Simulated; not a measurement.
# Si4Ta4Ir4, r2SCAN: a self-consistent calculation at fixed positions

Program: an electronic-structure code (development build), plane waves with its own PAW datasets. The cell is strained, with displaced atoms. It was generated, and needn't be a real material.

## Input

Lengths are in Å, energies in eV and positions fractional. Keys for the starting density, mixing and convergence are left out.

```yaml
crystal:
  lattice:
    - [6.332941, 0.033565, 0.036507]
    - [0.019919, 4.036451, -0.012785]
    - [0.041579, -0.024536, 7.442447]
  atoms:
    - { symbol: Si, position: [0.724414, 0.231975, 0.374703] }
    - { symbol: Si, position: [0.770213, 0.77916, 0.849455] }
    - { symbol: Si, position: [0.249957, 0.277382, 0.138729] }
    - { symbol: Si, position: [0.277724, 0.728459, 0.609226] }
    - { symbol: Ta, position: [0.9597, 0.254188, 0.657137] }
    - { symbol: Ta, position: [0.534223, 0.717078, 0.171498] }
    - { symbol: Ta, position: [0.439648, 0.188113, 0.841522] }
    - { symbol: Ta, position: [0.009895, 0.71422, 0.323648] }
    - { symbol: Ir, position: [0.36368, 0.256994, 0.411215] }
    - { symbol: Ir, position: [0.12208, 0.727335, 0.946049] }
    - { symbol: Ir, position: [0.856245, 0.29168, 0.080557] }
    - { symbol: Ir, position: [0.653164, 0.774899, 0.561009] }
kpoints:
  mp_grid: { grid: [3, 5, 3], shift: [0.5, 0.5, 0.0] }
magnetization:
  spin_polarized: false
scf:
  occupations: { method: fermi_dirac }
  lower_state_search: "off"
hamiltonian:
  pseudopotentials: { kind: paw }
  xc: r2scan
basis:
  ecutwfc: 500
```

## Result

- Free energy: -90135.5651 eV per cell, -7511.2971 eV per atom (its zero depends on the PAW datasets)
- Energy extrapolated to zero smearing: -90135.5003 eV per cell
- Valence electrons: 136
- k-points at the start of the run: 23
- Spin: not polarised

Electrons near each atom are the smooth valence density's integral over a sphere (radii in Å: Si 1.40, Ta 1.40, Ir 1.40). The spheres may overlap, only waves up to 11 Å⁻¹ are summed, and the values aren't ionic charges.

| Atom | Electrons |
|---|---|
| Si 1 | 4.35 |
| Si 2 | 4.03 |
| Si 3 | 4.35 |
| Si 4 | 3.77 |
| Ta 5 | 11.05 |
| Ta 6 | 11.11 |
| Ta 7 | 11.03 |
| Ta 8 | 11.13 |
| Ir 9 | 16.46 |
| Ir 10 | 16.20 |
| Ir 11 | 16.25 |
| Ir 12 | 16.40 |

Long-wave Fourier components of the smooth valence density, as the integral over the cell of the density times exp(-iG·r), in electrons:

| h k l | d, Å | Re | Im |
|---|---|---|---|
| 0 0 1 | 7.442 | 0.09 | -6.05 |
| 1 0 0 | 6.332 | 1.74 | 2.68 |
| 1 0 1 | 4.850 | 13.7 | -2.06 |
| 1 0 -1 | 4.796 | 13.0 | -4.50 |
| 0 1 0 | 4.036 | -4.32 | 0.36 |
| 0 0 2 | 3.721 | 13.1 | -0.56 |
| 0 1 -1 | 3.558 | -5.31 | -6.79 |
| 0 1 1 | 3.538 | -1.88 | 8.06 |
| 1 1 0 | 3.420 | -9.88 | 2.03 |
| 1 -1 0 | 3.388 | -3.45 | -1.56 |
| 1 0 2 | 3.224 | 27.2 | -2.77 |
| 1 0 -2 | 3.192 | -24.1 | 4.31 |
| 2 0 0 | 3.166 | 12.2 | 5.06 |
| 1 1 1 | 3.108 | 20.2 | -3.17 |

This state isn't known to be the ground state.
